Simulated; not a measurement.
# Cs2F2, PBE: a self-consistent calculation at fixed positions

Program: an electronic-structure code (development build), plane waves with its own PAW datasets. The cell is strained, with displaced atoms. It was generated, and needn't be a real material.

## Input

Lengths are in Å, energies in eV and positions fractional. Keys for the starting density, mixing and convergence are left out.

```yaml
crystal:
  lattice:
    - [-2.892868, 0.002109, 2.90934]
    - [2.891347, -0.00061, 2.907819]
    - [-0.002719, 5.794875, 0.001499]
  atoms:
    - { symbol: Cs, position: [0.008877, 0.988337, 0.006284] }
    - { symbol: Cs, position: [0.508826, 0.488721, 0.49717] }
    - { symbol: F, position: [0.020036, 0.995672, 0.49042] }
    - { symbol: F, position: [0.47924, 0.498333, 0.996542] }
kpoints:
  mp_grid: { grid: [5, 5, 3], shift: [0.5, 0.0, 0.5] }
magnetization:
  spin_polarized: false
scf:
  occupations: { method: methfessel_paxton, width: 0.2128 }
  lower_state_search: "off"
hamiltonian:
  pseudopotentials: { kind: paw }
  xc: pbe
basis:
  ecutwfc: 420
```

## Result

- Free energy: -12962.9982 eV per cell, -3240.7496 eV per atom (its zero depends on the PAW datasets)
- Energy extrapolated to zero smearing: -12962.9982 eV per cell
- Valence electrons: 32
- k-points at the start of the run: 38
- Spin: not polarised

Electrons near each atom are the smooth valence density's integral over a sphere (radii in Å: Cs 1.40, F 0.96). The spheres may overlap, only waves up to 11 Å⁻¹ are summed, and the values aren't ionic charges.

| Atom | Electrons |
|---|---|
| Cs 1 | 6.73 |
| Cs 2 | 6.73 |
| F 3 | 6.69 |
| F 4 | 6.69 |

Long-wave Fourier components of the smooth valence density, as the integral over the cell of the density times exp(-iG·r), in electrons:

| h k l | d, Å | Re | Im |
|---|---|---|---|
| 0 0 1 | 5.795 | 0.01 | -0.63 |
| 1 0 0 | 4.103 | 0.01 | -1.61 |
| 0 1 0 | 4.101 | 0.00 | 0.12 |
| 1 0 1 | 3.350 | -4.37 | -0.99 |
| 0 1 -1 | 3.348 | -4.46 | 0.86 |
| 1 0 -1 | 3.347 | -4.31 | 0.12 |
| 0 1 1 | 3.347 | -4.43 | -0.26 |
| 1 1 0 | 2.909 | 16.6 | 0.32 |
| 0 0 2 | 2.897 | 16.5 | 0.78 |
| 1 -1 0 | 2.892 | 16.4 | -0.89 |
| 1 1 1 | 2.600 | -0.06 | 0.91 |
| 1 1 -1 | 2.599 | 0.02 | 1.54 |
| 1 -1 1 | 2.589 | -0.04 | 1.08 |
| 1 -1 -1 | 2.587 | 0.10 | 1.69 |

This state isn't known to be the ground state.
